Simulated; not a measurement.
# Cs2Sc2Zn2P6, r2SCAN: a self-consistent calculation at fixed positions

Program: an electronic-structure code (development build), plane waves with its own PAW datasets. The cell is a known structure type with other elements put in, at an estimated volume. It was generated, and needn't be a real material.

## Input

Lengths are in Å, energies in eV and positions fractional. Keys for the starting density, mixing and convergence are left out.

```yaml
crystal:
  lattice:
    - [3.943572, 0.0, 0.0]
    - [1.971786, -7.487157, 0.0]
    - [0.0, 0.0, -10.455413]
  atoms:
    - { symbol: Cs, position: [0.74394, 0.51212, 0.75] }
    - { symbol: Cs, position: [0.25606, 0.48788, 0.25] }
    - { symbol: Sc, position: [0.0, 0.0, 0.0] }
    - { symbol: Sc, position: [0.0, 0.0, 0.5] }
    - { symbol: Zn, position: [0.4603, 0.0794, 0.75] }
    - { symbol: Zn, position: [0.5397, 0.9206, 0.25] }
    - { symbol: P, position: [0.3767, 0.2466, 0.94239] }
    - { symbol: P, position: [0.6233, 0.7534, 0.44239] }
    - { symbol: P, position: [0.6233, 0.7534, 0.05761] }
    - { symbol: P, position: [0.3767, 0.2466, 0.55761] }
    - { symbol: P, position: [0.05892, 0.88216, 0.75] }
    - { symbol: P, position: [0.94108, 0.11784, 0.25] }
kpoints:
  mp_grid: { grid: [5, 3, 2], shift: [0.5, 0.0, 0.0] }
magnetization:
  spin_polarized: false
scf:
  occupations: { method: methfessel_paxton, width: 0.1547 }
  lower_state_search: "off"
hamiltonian:
  pseudopotentials: { kind: paw }
  xc: r2scan
basis:
  ecutwfc: 500
```

## Result

- Free energy: -26863.6582 eV per cell, -2238.6382 eV per atom (its zero depends on the PAW datasets)
- Energy extrapolated to zero smearing: -26863.6554 eV per cell
- Valence electrons: 94
- k-points at the start of the run: 16
- Spin: not polarised

Electrons near each atom are the smooth valence density's integral over a sphere (radii in Å: Cs 1.40, Sc 1.40, Zn 1.40, P 1.39). The spheres may overlap, only waves up to 11 Å⁻¹ are summed, and the values aren't ionic charges.

| Atom | Electrons |
|---|---|
| Cs 1 | 6.73 |
| Cs 2 | 6.73 |
| Sc 3 | 9.41 |
| Sc 4 | 9.41 |
| Zn 5 | 11.48 |
| Zn 6 | 11.48 |
| P 7 | 4.27 |
| P 8 | 4.27 |
| P 9 | 4.27 |
| P 10 | 4.27 |
| P 11 | 4.38 |
| P 12 | 4.38 |

Long-wave Fourier components of the smooth valence density, as its integral over the cell times exp(-iG·r), in electrons:

| h k l | d, Å | Re | Im |
|---|---|---|---|
| 0 1 0 | 7.487 | 31.3 | 0.00 |
| 0 1 1 | 6.087 | 9.61 | 0.00 |
| 0 1 -1 | 6.087 | -9.61 | 0.00 |
| 0 0 2 | 5.228 | -11.7 | 0.00 |
| 0 1 2 | 4.286 | 4.34 | 0.00 |
| 0 1 -2 | 4.286 | 4.34 | 0.00 |
| 1 0 0 | 3.813 | -6.42 | 0.00 |
| 1 1 0 | 3.813 | -6.42 | 0.00 |
| 0 2 0 | 3.744 | 23.3 | 0.00 |
| 1 0 1 | 3.583 | 0.66 | 0.00 |
| 1 0 -1 | 3.583 | -0.66 | 0.00 |
| 1 1 1 | 3.583 | -0.66 | 0.00 |
| 1 1 -1 | 3.583 | 0.66 | 0.00 |
| 0 2 1 | 3.525 | 11.8 | 0.00 |

This state isn't known to be the ground state.
